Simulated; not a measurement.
# ScMn12, PBE: a self-consistent calculation at fixed positions

Program: an electronic-structure code (development build), plane waves with its own PAW datasets. The cell is a known structure type with other elements put in, then strained and with its atoms displaced. It was generated, and needn't be a real material.

## Input

Lengths are in Å, energies in eV and positions fractional. Keys for the starting density, mixing and convergence are left out.

```yaml
crystal:
  lattice:
    - [-0.006002, 0.003082, 4.931147]
    - [4.27481, -4.278268, 2.457703]
    - [4.2754, 4.272856, -2.468104]
  atoms:
    - { symbol: Sc, position: [0.98372, 0.99414, 0.985345] }
    - { symbol: Mn, position: [0.532103, 0.969432, 0.501528] }
    - { symbol: Mn, position: [0.489487, 0.477845, 0.974254] }
    - { symbol: Mn, position: [0.977916, 0.024575, 0.533708] }
    - { symbol: Mn, position: [0.001775, 0.497233, 0.990413] }
    - { symbol: Mn, position: [0.457227, 0.742754, 0.755749] }
    - { symbol: Mn, position: [0.272545, 0.242021, 0.808818] }
    - { symbol: Mn, position: [0.51176, 0.204856, 0.216717] }
    - { symbol: Mn, position: [0.671972, 0.827386, 0.187515] }
    - { symbol: Mn, position: [0.035275, 0.337399, 0.311338] }
    - { symbol: Mn, position: [0.391206, 0.641987, 0.317277] }
    - { symbol: Mn, position: [0.975237, 0.650115, 0.676832] }
    - { symbol: Mn, position: [0.62465, 0.330527, 0.677466] }
kpoints:
  mp_grid: { grid: [4, 3, 3], shift: [0.0, 0.5, 0.0] }
magnetization:
  spin_polarized: false
scf:
  occupations: { method: fermi_dirac }
  lower_state_search: "off"
hamiltonian:
  pseudopotentials: { kind: paw }
  xc: pbe
basis:
  ecutwfc: 420
```

## Result

- Free energy: -48917.0118 eV per cell, -3762.8471 eV per atom (its zero depends on the PAW datasets)
- Energy extrapolated to zero smearing: -48916.6220 eV per cell
- Valence electrons: 191
- k-points at the start of the run: 19
- Spin: not polarised

Electrons near each atom are the smooth valence density's integral over a sphere (radii in Å: Sc 1.40, Mn 1.40). The spheres may overlap, only waves up to 11 Å⁻¹ are summed, and the values aren't ionic charges.

| Atom | Electrons |
|---|---|
| Sc 1 | 9.54 |
| Mn 2 | 14.93 |
| Mn 3 | 15.36 |
| Mn 4 | 14.81 |
| Mn 5 | 15.13 |
| Mn 6 | 14.78 |
| Mn 7 | 15.04 |
| Mn 8 | 14.89 |
| Mn 9 | 14.66 |
| Mn 10 | 14.40 |
| Mn 11 | 14.42 |
| Mn 12 | 14.69 |
| Mn 13 | 14.76 |

Long-wave Fourier components of the smooth valence density, as its integral over the cell times exp(-iG·r), in electrons:

| h k l | d, Å | Re | Im |
|---|---|---|---|
| 0 1 0 | 6.051 | -10.9 | -4.19 |
| 0 0 1 | 6.043 | 0.18 | 6.65 |
| 0 1 -1 | 4.277 | -23.9 | 2.76 |
| 1 0 -1 | 4.276 | -5.82 | -11.5 |
| 0 1 1 | 4.275 | -27.9 | -11.0 |
| 1 0 0 | 4.274 | -17.7 | 0.47 |
| 1 1 -1 | 4.270 | -5.28 | -5.47 |
| 1 1 0 | 4.267 | -9.00 | 5.71 |
| 1 -1 -1 | 3.027 | -9.79 | -11.0 |
| 1 -1 0 | 3.027 | 5.78 | 15.1 |
| 0 2 0 | 3.026 | -4.82 | 3.53 |
| 1 0 -2 | 3.023 | -2.00 | 7.28 |
| 0 0 2 | 3.022 | -15.8 | -4.02 |
| 1 0 1 | 3.022 | 4.96 | 1.21 |

This state isn't known to be the ground state.
